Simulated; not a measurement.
# Ir8Cm4, PBE: a self-consistent calculation at fixed positions

Program: an electronic-structure code (development build), plane waves with its own PAW datasets. The cell matches entry 1524325 of the Crystallography Open Database, at 0.995 times its volume per atom.

## Input

Lengths are in Å, energies in eV and positions fractional. Keys for the starting density, mixing and convergence are left out.

```yaml
crystal:
  lattice:
    - [3.77376197, 3.77376197, 7.54752394]
    - [-3.77376197, 3.77376197, 0.0]
    - [3.77376197, 3.77376197, 0.0]
  atoms:
    - { symbol: Ir, position: [0.125, 0.5, 0.625], spin: 1.0 }
    - { symbol: Ir, position: [0.625, 0.0, 0.625], spin: -1.0 }
    - { symbol: Ir, position: [0.375, 0.75, 0.625], spin: 1.0 }
    - { symbol: Ir, position: [0.875, 0.25, 0.625], spin: -1.0 }
    - { symbol: Ir, position: [0.125, 0.5, 0.125], spin: 1.0 }
    - { symbol: Ir, position: [0.625, 0.0, 0.125], spin: -1.0 }
    - { symbol: Ir, position: [0.375, 0.25, 0.625], spin: 1.0 }
    - { symbol: Ir, position: [0.875, 0.75, 0.625], spin: -1.0 }
    - { symbol: Cm, position: [0.0, 0.0, 0.0], spin: 7.0 }
    - { symbol: Cm, position: [0.5, 0.5, 0.0], spin: -7.0 }
    - { symbol: Cm, position: [0.25, 0.0, 0.25], spin: 7.0 }
    - { symbol: Cm, position: [0.75, 0.5, 0.25], spin: -7.0 }
kpoints:
  mp_grid: { grid: [3, 4, 4], shift: [0.0, 0.5, 0.0] }
magnetization:
  spin_polarized: true
scf:
  occupations: { method: fermi_dirac }
hamiltonian:
  pseudopotentials: { kind: paw }
  xc: pbe
basis:
  ecutwfc: 420
```

## Result

- Free energy: -160267.9375 eV per cell, -13355.6615 eV per atom (its zero depends on the PAW datasets)
- Energy extrapolated to zero smearing: -160267.8015 eV per cell
- Valence electrons: 208
- k-points at the start of the run: 14
- Spin: collinear

Electrons near each atom are the smooth valence density's integral over a sphere (radii in Å: Ir 1.40, Cm 1.40). The spheres may overlap, only waves up to 11 Å⁻¹ are summed, and the values aren't ionic charges. The spin moments are the program's own, from other spheres that don't overlap.

| Atom | Electrons | Spin moment, μB |
|---|---|---|
| Ir 1 | 16.17 | -0.02 |
| Ir 2 | 16.17 | 0.02 |
| Ir 3 | 16.17 | 0.00 |
| Ir 4 | 16.17 | 0.00 |
| Ir 5 | 16.17 | -0.02 |
| Ir 6 | 16.17 | 0.02 |
| Ir 7 | 16.17 | 0.00 |
| Ir 8 | 16.17 | 0.00 |
| Cm 9 | 15.51 | 6.62 |
| Cm 10 | 15.51 | -6.62 |
| Cm 11 | 15.51 | 6.62 |
| Cm 12 | 15.51 | -6.62 |

Long-wave Fourier components of the smooth valence density, as its integral over the cell times exp(-iG·r), in electrons:

| h k l | d, Å | Re | Im |
|---|---|---|---|
| 0 0 1 | 4.358 | -11.1 | 11.1 |
| 1 1 0 | 4.358 | -11.1 | 11.1 |
| 1 -1 0 | 4.358 | -11.1 | 11.1 |
| 2 0 1 | 4.358 | -11.1 | -11.1 |
| 0 2 0 | 2.668 | 33.2 | 0.00 |
| 1 1 -1 | 2.668 | 33.2 | 0.00 |
| 1 -1 -1 | 2.668 | 33.2 | 0.00 |
| 2 0 2 | 2.668 | 33.2 | 0.00 |
| 3 1 1 | 2.668 | 33.2 | 0.00 |
| 3 -1 1 | 2.668 | 33.2 | 0.00 |
| 0 2 1 | 2.276 | 33.5 | -33.5 |
| 0 2 -1 | 2.276 | 33.5 | 33.5 |
| 1 1 2 | 2.276 | 33.5 | 33.5 |
| 1 -1 2 | 2.276 | 33.5 | 33.5 |

A later search on this cell and these settings reached a state 1.2 meV per atom lower, so the state above isn't the ground state. An open f shell has many self-consistent states, and a run often ends in a higher one.
